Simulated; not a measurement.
# TbBi2O4ISe, PBE: a self-consistent calculation at fixed positions

Program: an electronic-structure code (development build), plane waves with its own PAW datasets. The cell is a crystal's, with a point defect. It was generated, and needn't be a real material.

## Input

Lengths are in Å, energies in eV and positions fractional. Keys for the starting density, mixing and convergence are left out.

```yaml
crystal:
  lattice:
    - [4.182731, 0.021576, -0.09547]
    - [0.021576, 4.07133, 0.020609]
    - [-0.23293, 0.050283, 9.97884]
  atoms:
    - { symbol: Tb, position: [0.998124, 0.006739, 0.004642] }
    - { symbol: Bi, position: [0.504131, 0.509643, 0.730262] }
    - { symbol: Bi, position: [0.50127, 0.512669, 0.270952] }
    - { symbol: O, position: [0.508561, 0.01888, 0.86213] }
    - { symbol: O, position: [0.989395, 0.4792, 0.841051] }
    - { symbol: O, position: [0.485392, 0.985209, 0.138946] }
    - { symbol: O, position: [0.008501, 0.494017, 0.147724] }
    - { symbol: I, position: [0.99525, 0.004773, 0.505524] }
    - { symbol: Se, position: [0.446523, 0.368163, 0.512737] }
kpoints:
  mp_grid: { grid: [4, 5, 2], shift: [0.5, 0.5, 0.0] }
magnetization:
  spin_polarized: false
scf:
  occupations: { method: fermi_dirac }
  lower_state_search: "off"
hamiltonian:
  pseudopotentials: { kind: paw }
  xc: pbe
basis:
  ecutwfc: 420
```

## Result

- Free energy: -49980.0119 eV per cell, -5553.3347 eV per atom (its zero depends on the PAW datasets)
- Energy extrapolated to zero smearing: -49979.5972 eV per cell
- Valence electrons: 106
- k-points at the start of the run: 20
- Spin: not polarised

Electrons near each atom are the smooth valence density's integral over a sphere (radii in Å: Tb 1.40, Bi 1.40, O 0.95, I 1.40, Se 1.40). The spheres may overlap, only waves up to 11 Å⁻¹ are summed, and the values aren't ionic charges.

| Atom | Electrons |
|---|---|
| Tb 1 | 16.67 |
| Bi 2 | 12.89 |
| Bi 3 | 12.70 |
| O 4 | 5.53 |
| O 5 | 5.54 |
| O 6 | 5.55 |
| O 7 | 5.55 |
| I 8 | 15.24 |
| Se 9 | 15.72 |

Long-wave Fourier components of the smooth valence density, as its integral over the cell times exp(-iG·r), in electrons:

| h k l | d, Å | Re | Im |
|---|---|---|---|
| 0 0 1 | 9.970 | -2.60 | 1.51 |
| 0 0 2 | 4.985 | 14.7 | -4.11 |
| 1 0 0 | 4.179 | -5.88 | -3.47 |
| 0 1 0 | 4.071 | -2.32 | -9.89 |
| 1 0 -1 | 3.919 | 16.1 | 4.50 |
| 1 0 1 | 3.792 | 14.1 | 3.00 |
| 0 1 1 | 3.783 | 15.2 | 7.20 |
| 0 1 -1 | 3.755 | 11.0 | 8.93 |
| 0 0 3 | 3.324 | -20.8 | 1.82 |
| 1 0 -2 | 3.278 | 29.0 | -3.46 |
| 0 1 2 | 3.170 | 32.6 | -9.89 |
| 0 1 -2 | 3.137 | 32.4 | -9.69 |
| 1 0 2 | 3.132 | 24.3 | -3.61 |
| 1 1 0 | 2.932 | 23.3 | 7.34 |

This state isn't known to be the ground state.
